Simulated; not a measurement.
# Si2NdNi2, r2SCAN +U: a self-consistent calculation at fixed positions

Program: an electronic-structure code (development build), plane waves with its own PAW datasets. The cell matches entry 1526937 of the Crystallography Open Database, at 1.006 times its volume per atom.

## Input

Lengths are in Å, energies in eV and positions fractional. Keys for the starting density, mixing and convergence are left out.

```yaml
crystal:
  lattice:
    - [-2.01766928, 2.01766928, 4.81024779]
    - [2.01766928, -2.01766928, 4.81024779]
    - [2.01766928, 2.01766928, -4.81024779]
  atoms:
    - { symbol: Si, position: [0.372, 0.372, 0.0] }
    - { symbol: Si, position: [0.628, 0.628, 0.0] }
    - { symbol: Nd, position: [0.0, 0.0, 0.0], spin: 3.0 }
    - { symbol: Ni, position: [0.25, 0.75, 0.5], spin: -2.0 }
    - { symbol: Ni, position: [0.75, 0.25, 0.5], spin: 2.0 }
kpoints:
  mp_grid: { grid: [5, 5, 6], shift: [0.5, 0.5, 0.5] }
magnetization:
  spin_polarized: true
scf:
  occupations: { method: fermi_dirac, width: 0.034 }
hamiltonian:
  pseudopotentials: { kind: paw }
  xc: r2scan
  hubbard:
    projectors: all-electron-ortho-atomic
    sites:
      - { species: Nd, l: f, u_eff: 5.86 }
      - { species: Ni, l: d, u_eff: 1.95 }
basis:
  ecutwfc: 500
```

## Result

- Free energy: -20315.7150 eV per cell, -4063.1430 eV per atom (its zero depends on the PAW datasets)
- Energy extrapolated to zero smearing: -20315.7094 eV per cell
- Valence electrons: 58
- k-points at the start of the run: 75 (the crystal's symmetry wasn't imposed)
- Spin: collinear
- Total spin moment of the cell: about 3.3 μB

Electrons near each atom are the smooth valence density's integral over a sphere (radii in Å: Si 1.40, Nd 1.40, Ni 1.38). The spheres may overlap, only waves up to 11 Å⁻¹ are summed, and the values aren't ionic charges. The spin moments are the program's own, from other spheres that don't overlap.

| Atom | Electrons | Spin moment, μB |
|---|---|---|
| Si 1 | 3.67 | 0.00 |
| Si 2 | 3.67 | 0.00 |
| Nd 3 | 11.50 | 3.06 |
| Ni 4 | 17.94 | 0.08 |
| Ni 5 | 17.94 | 0.08 |

Long-wave Fourier components of the smooth valence density, as its integral over the cell times exp(-iG·r), in electrons:

| h k l | d, Å | Re | Im |
|---|---|---|---|
| 1 1 -1 | 4.810 | -22.3 | 0.00 |
| 0 1 0 | 3.721 | 5.75 | 0.00 |
| 0 1 -1 | 3.721 | 5.75 | 0.00 |
| 1 0 0 | 3.721 | 5.75 | 0.00 |
| 1 0 -1 | 3.721 | 5.75 | 0.00 |
| 0 0 1 | 2.853 | -18.9 | 0.00 |
| 1 -1 0 | 2.853 | -18.9 | 0.00 |
| 1 2 -2 | 2.511 | 5.79 | 0.00 |
| 1 2 -1 | 2.511 | 5.79 | 0.00 |
| 2 1 -2 | 2.511 | 5.79 | 0.00 |
| 2 1 -1 | 2.511 | 5.79 | 0.00 |
| 0 2 -1 | 2.454 | 29.2 | 0.00 |
| 1 1 0 | 2.454 | 29.2 | 0.00 |
| 1 1 -2 | 2.454 | 29.2 | 0.00 |

This state isn't known to be the ground state. An open f shell has many self-consistent states, and a run often ends in a higher one.
